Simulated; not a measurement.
# Cr2S2Li2, PBE0: a self-consistent calculation at fixed positions

Program: an electronic-structure code (development build), plane waves with its own PAW datasets. The cell is a known structure type with other elements put in, at an estimated volume. It was generated, and needn't be a real material.

## Input

Lengths are in Å, energies in eV and positions fractional. Keys for the starting density, mixing and convergence are left out.

```yaml
crystal:
  lattice:
    - [4.20619216, 0.0, 0.0]
    - [0.0, 4.20619216, 0.0]
    - [0.0, 0.0, 6.09666025]
  atoms:
    - { symbol: Cr, position: [0.0, 0.0, 0.0], spin: 3.0 }
    - { symbol: Cr, position: [0.5, 0.5, 0.0], spin: -3.0 }
    - { symbol: S, position: [0.0, 0.5, 0.758] }
    - { symbol: S, position: [0.5, 0.0, 0.242] }
    - { symbol: Li, position: [0.0, 0.0, 0.5] }
    - { symbol: Li, position: [0.5, 0.5, 0.5] }
kpoints:
  mp_grid: { grid: [4, 4, 3], shift: [0, 0, 0] }
magnetization:
  spin_polarized: true
scf:
  occupations: { method: fermi_dirac, width: 0.0178 }
hamiltonian:
  pseudopotentials: { kind: paw }
  xc: pbe0
total_charge: -1
basis:
  ecutwfc: 420
```

## Result

- Free energy: -8965.4291 eV per cell, -1494.2382 eV per atom (its zero depends on the PAW datasets)
- Energy extrapolated to zero smearing: -8965.4291 eV per cell
- Valence electrons: 47
- k-points at the start of the run: 12
- Spin: collinear
- Total spin moment of the cell: about 0.0 μB

Electrons near each atom are the smooth valence density's integral over a sphere (radii in Å: Cr 1.40, S 1.32, Li 1.40). The spheres may overlap, only waves up to 11 Å⁻¹ are summed, and the values aren't ionic charges. The spin moments are the program's own, from other spheres that don't overlap.

| Atom | Electrons | Spin moment, μB |
|---|---|---|
| Cr 1 | 13.22 | 3.88 |
| Cr 2 | 13.22 | -3.88 |
| S 3 | 5.50 | 0.00 |
| S 4 | 5.50 | 0.00 |
| Li 5 | 2.71 | 0.02 |
| Li 6 | 2.71 | -0.02 |

Long-wave Fourier components of the smooth valence density, as its integral over the cell times exp(-iG·r), in electrons:

| h k l | d, Å | Re | Im |
|---|---|---|---|
| 0 0 1 | 6.097 | 20.5 | 0.00 |
| 0 1 1 | 3.462 | 0.00 | -6.49 |
| 0 1 -1 | 3.462 | 0.00 | 6.49 |
| 1 0 1 | 3.462 | 0.00 | 6.49 |
| 1 0 -1 | 3.462 | 0.00 | -6.49 |
| 0 0 2 | 3.048 | 17.3 | 0.00 |
| 1 1 0 | 2.974 | 17.1 | 0.00 |
| 1 -1 0 | 2.974 | 17.1 | 0.00 |
| 1 1 1 | 2.673 | 13.9 | 0.00 |
| 1 1 -1 | 2.673 | 13.9 | 0.00 |
| 1 -1 1 | 2.673 | 13.9 | 0.00 |
| 1 -1 -1 | 2.673 | 13.9 | 0.00 |
| 0 1 2 | 2.468 | 0.00 | -0.25 |
| 0 1 -2 | 2.468 | 0.00 | 0.25 |

This state isn't known to be the ground state. A hybrid can settle in a wrong state on a partly filled d or f shell, so these values are doubtful.
